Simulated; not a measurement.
# Cd2Br6Cs2, r2SCAN: a self-consistent calculation at fixed positions

Program: an electronic-structure code (development build), plane waves with its own PAW datasets. The cell is a known structure type with other elements put in, at an estimated volume. It was generated, and needn't be a real material.

## Input

Lengths are in Å, energies in eV and positions fractional. Keys for the starting density, mixing and convergence are left out.

```yaml
crystal:
  lattice:
    - [3.954167, 6.848816, 0.0]
    - [-3.954167, 6.848816, 0.0]
    - [0.0, 0.0, 6.767449]
  atoms:
    - { symbol: Cd, position: [0.0, 0.0, 0.0] }
    - { symbol: Cd, position: [0.0, 0.0, 0.5] }
    - { symbol: Br, position: [0.153, 0.153, 0.25] }
    - { symbol: Br, position: [0.847, 0.306, 0.75] }
    - { symbol: Br, position: [0.694, 0.153, 0.25] }
    - { symbol: Br, position: [0.847, 0.847, 0.75] }
    - { symbol: Br, position: [0.153, 0.694, 0.25] }
    - { symbol: Br, position: [0.306, 0.847, 0.75] }
    - { symbol: Cs, position: [0.3333, 0.3334, 0.75] }
    - { symbol: Cs, position: [0.6666, 0.6667, 0.25] }
kpoints:
  mp_grid: { grid: [3, 3, 3], shift: [0.0, 0.0, 0.0] }
magnetization:
  spin_polarized: false
scf:
  occupations: { method: fermi_dirac, width: 0.017 }
  lower_state_search: "off"
hamiltonian:
  pseudopotentials: { kind: paw }
  xc: r2scan
basis:
  ecutwfc: 500
```

## Result

- Free energy: -44679.9629 eV per cell, -4467.9963 eV per atom (its zero depends on the PAW datasets)
- Energy extrapolated to zero smearing: -44679.9629 eV per cell
- Valence electrons: 100
- k-points at the start of the run: 8
- Spin: not polarised

Electrons near each atom are the smooth valence density's integral over a sphere (radii in Å: Cd 1.40, Br 1.40, Cs 1.40). The spheres may overlap, only waves up to 11 Å⁻¹ are summed, and the values aren't ionic charges.

| Atom | Electrons |
|---|---|
| Cd 1 | 18.69 |
| Cd 2 | 18.69 |
| Br 3 | 6.15 |
| Br 4 | 6.15 |
| Br 5 | 6.15 |
| Br 6 | 6.15 |
| Br 7 | 6.15 |
| Br 8 | 6.15 |
| Cs 9 | 6.66 |
| Cs 10 | 6.66 |

Long-wave Fourier components of the smooth valence density, as its integral over the cell times exp(-iG·r), in electrons:

| h k l | d, Å | Re | Im |
|---|---|---|---|
| 0 1 0 | 6.849 | 39.0 | 0.00 |
| 1 0 0 | 6.849 | 39.0 | 0.00 |
| 1 1 0 | 6.849 | 39.0 | 0.00 |
| 0 1 1 | 4.814 | 2.52 | 0.00 |
| 0 1 -1 | 4.814 | -2.52 | 0.00 |
| 1 0 1 | 4.814 | 2.52 | 0.00 |
| 1 0 -1 | 4.814 | -2.52 | 0.00 |
| 1 1 1 | 4.814 | -2.52 | 0.00 |
| 1 1 -1 | 4.814 | 2.52 | 0.00 |
| 1 -1 0 | 3.954 | 32.2 | 0.01 |
| 1 2 0 | 3.954 | 32.2 | 0.00 |
| 2 1 0 | 3.954 | 32.2 | 0.00 |
| 0 2 0 | 3.424 | 14.9 | 0.00 |
| 2 0 0 | 3.424 | 14.9 | 0.00 |

This state isn't known to be the ground state.
